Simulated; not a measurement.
# F6KTl2Mo, a composed functional: a self-consistent calculation at fixed positions

Program: an electronic-structure code (development build), plane waves with its own PAW datasets. The cell is disordered. It was generated, and needn't be a real material.

## Input

Lengths are in Å, energies in eV and positions fractional. Keys for the starting density, mixing and convergence are left out.

```yaml
crystal:
  lattice:
    - [5.565448, -0.026364, -0.429155]
    - [-1.207833, 6.01795, -0.415031]
    - [0.654628, -0.689944, 6.020173]
  atoms:
    - { symbol: F, position: [0.750687, 0.795408, 0.52226] }
    - { symbol: F, position: [0.363448, 0.415556, 0.131917] }
    - { symbol: F, position: [0.683481, 0.660764, 0.120649] }
    - { symbol: F, position: [0.47413, 0.94778, 0.223346] }
    - { symbol: F, position: [0.45236, 0.68771, 0.358193] }
    - { symbol: F, position: [0.643336, 0.37856, 0.253956] }
    - { symbol: K, position: [0.446826, 0.135609, 0.699808] }
    - { symbol: Tl, position: [0.161289, 0.670197, 0.981606] }
    - { symbol: Tl, position: [0.898851, 0.071955, 0.096695] }
    - { symbol: Mo, position: [0.034876, 0.501429, 0.480114] }
kpoints:
  mp_grid: { grid: [4, 3, 3], shift: [0.5, 0.5, 0.5] }
magnetization:
  spin_polarized: false
scf:
  occupations: { method: fermi_dirac }
  lower_state_search: "off"
hamiltonian:
  pseudopotentials: { kind: paw }
  xc: { exchange: rpw86, correlation: pbe }
basis:
  ecutwfc: 420
```

## Result

- Free energy: -34484.8664 eV per cell, -3448.4866 eV per atom (its zero depends on the PAW datasets)
- Energy extrapolated to zero smearing: -34484.6868 eV per cell
- Valence electrons: 91
- k-points at the start of the run: 18
- Spin: not polarised

Electrons near each atom are the smooth valence density's integral over a sphere (radii in Å: F 0.96, K 1.40, Tl 1.40, Mo 1.40). The spheres may overlap, only waves up to 11 Å⁻¹ are summed, and the values aren't ionic charges.

| Atom | Electrons |
|---|---|
| F 1 | 6.54 |
| F 2 | 6.61 |
| F 3 | 6.59 |
| F 4 | 6.62 |
| F 5 | 6.53 |
| F 6 | 6.56 |
| K 7 | 7.78 |
| Tl 8 | 11.12 |
| Tl 9 | 11.13 |
| Mo 10 | 11.95 |

Long-wave Fourier components of the smooth valence density, as its integral over the cell times exp(-iG·r), in electrons:

| h k l | d, Å | Re | Im |
|---|---|---|---|
| 0 0 1 | 5.973 | 5.22 | -26.2 |
| 0 1 0 | 5.917 | -10.6 | 11.7 |
| 1 0 0 | 5.474 | -5.68 | 2.37 |
| 0 1 -1 | 4.688 | 2.22 | -8.31 |
| 1 -1 0 | 4.471 | -5.39 | 7.68 |
| 1 0 -1 | 4.051 | -6.39 | -13.6 |
| 1 0 1 | 4.021 | 8.76 | 4.07 |
| 1 -1 1 | 3.852 | 15.9 | -4.63 |
| 0 1 1 | 3.844 | 8.76 | 5.16 |
| 1 1 0 | 3.680 | -5.58 | 8.16 |
| 1 -1 -1 | 3.358 | -3.64 | 5.87 |
| 1 1 -1 | 3.328 | 28.5 | 16.1 |
| 0 0 2 | 2.987 | 5.80 | -14.5 |
| 1 1 1 | 2.969 | 9.71 | -3.90 |

This state isn't known to be the ground state.
